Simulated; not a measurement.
# O8Rb4Mo2, a composed functional: a self-consistent calculation at fixed positions

Program: an electronic-structure code (development build), plane waves with its own PAW datasets. The cell is disordered. It was generated, and needn't be a real material.

## Input

Lengths are in Å, energies in eV and positions fractional. Keys for the starting density, mixing and convergence are left out.

```yaml
crystal:
  lattice:
    - [7.04955, 0.522305, -0.169632]
    - [-0.005217, 6.740476, 0.244674]
    - [-0.386735, 0.476088, 6.86382]
  atoms:
    - { symbol: O, position: [0.018025, 0.023233, 0.166654] }
    - { symbol: O, position: [0.913658, 0.447078, 0.633696] }
    - { symbol: Rb, position: [0.801982, 0.852768, 0.469859] }
    - { symbol: Rb, position: [0.341026, 0.193626, 0.479326] }
    - { symbol: O, position: [0.695405, 0.218452, 0.21672] }
    - { symbol: O, position: [0.26038, 0.13853, 0.076573] }
    - { symbol: O, position: [0.777729, 0.288413, 0.468945] }
    - { symbol: O, position: [0.195542, 0.821192, 0.616189] }
    - { symbol: O, position: [0.597511, 0.501464, 0.501434] }
    - { symbol: O, position: [0.122784, 0.563612, 0.504197] }
    - { symbol: Mo, position: [0.44136, 0.409899, 0.940879] }
    - { symbol: Mo, position: [0.008454, 0.116116, 0.813074] }
    - { symbol: Rb, position: [0.985625, 0.50252, 0.097505] }
    - { symbol: Rb, position: [0.563694, 0.892397, 0.950056] }
kpoints:
  mp_grid: { grid: [3, 3, 3], shift: [0.0, 0.0, 0.5] }
magnetization:
  spin_polarized: false
scf:
  occupations: { method: fermi_dirac, width: 0.0746 }
  lower_state_search: "off"
hamiltonian:
  pseudopotentials: { kind: paw }
  xc: { exchange: { pbe: 0.17, b88: 0.83 }, correlation: pbe }
basis:
  ecutwfc: 420
```

## Result

- Free energy: -27567.4717 eV per cell, -1969.1051 eV per atom (its zero depends on the PAW datasets)
- Energy extrapolated to zero smearing: -27567.2829 eV per cell
- Valence electrons: 112
- k-points at the start of the run: 14
- Spin: not polarised

Electrons near each atom are the smooth valence density's integral over a sphere (radii in Å: O 0.95, Rb 1.40, Mo 1.40). The spheres may overlap, only waves up to 11 Å⁻¹ are summed, and the values aren't ionic charges.

| Atom | Electrons |
|---|---|
| O 1 | 5.30 |
| O 2 | 5.28 |
| Rb 3 | 7.50 |
| Rb 4 | 7.49 |
| O 5 | 5.31 |
| O 6 | 5.36 |
| O 7 | 5.24 |
| O 8 | 5.28 |
| O 9 | 5.27 |
| O 10 | 5.26 |
| Mo 11 | 12.03 |
| Mo 12 | 11.99 |
| Rb 13 | 7.46 |
| Rb 14 | 7.47 |

Long-wave Fourier components of the smooth valence density, as its integral over the cell times exp(-iG·r), in electrons:

| h k l | d, Å | Re | Im |
|---|---|---|---|
| 1 0 0 | 7.028 | 10.4 | 0.65 |
| 0 0 1 | 6.829 | -1.59 | 5.05 |
| 0 1 0 | 6.686 | -0.52 | -21.6 |
| 1 0 -1 | 5.115 | -13.5 | -10.9 |
| 0 1 1 | 5.067 | 4.35 | -9.54 |
| 1 1 0 | 5.052 | 6.44 | -1.11 |
| 1 0 1 | 4.706 | -0.47 | -5.40 |
| 1 -1 0 | 4.660 | 8.17 | -4.65 |
| 0 1 -1 | 4.532 | 10.8 | -6.80 |
| 1 -1 -1 | 4.111 | 18.2 | 4.23 |
| 1 1 1 | 4.110 | 6.02 | 2.12 |
| 1 1 -1 | 4.015 | -9.20 | -7.00 |
| 1 -1 1 | 3.632 | 6.36 | 12.9 |
| 2 0 0 | 3.514 | 9.50 | -0.09 |

This state isn't known to be the ground state.
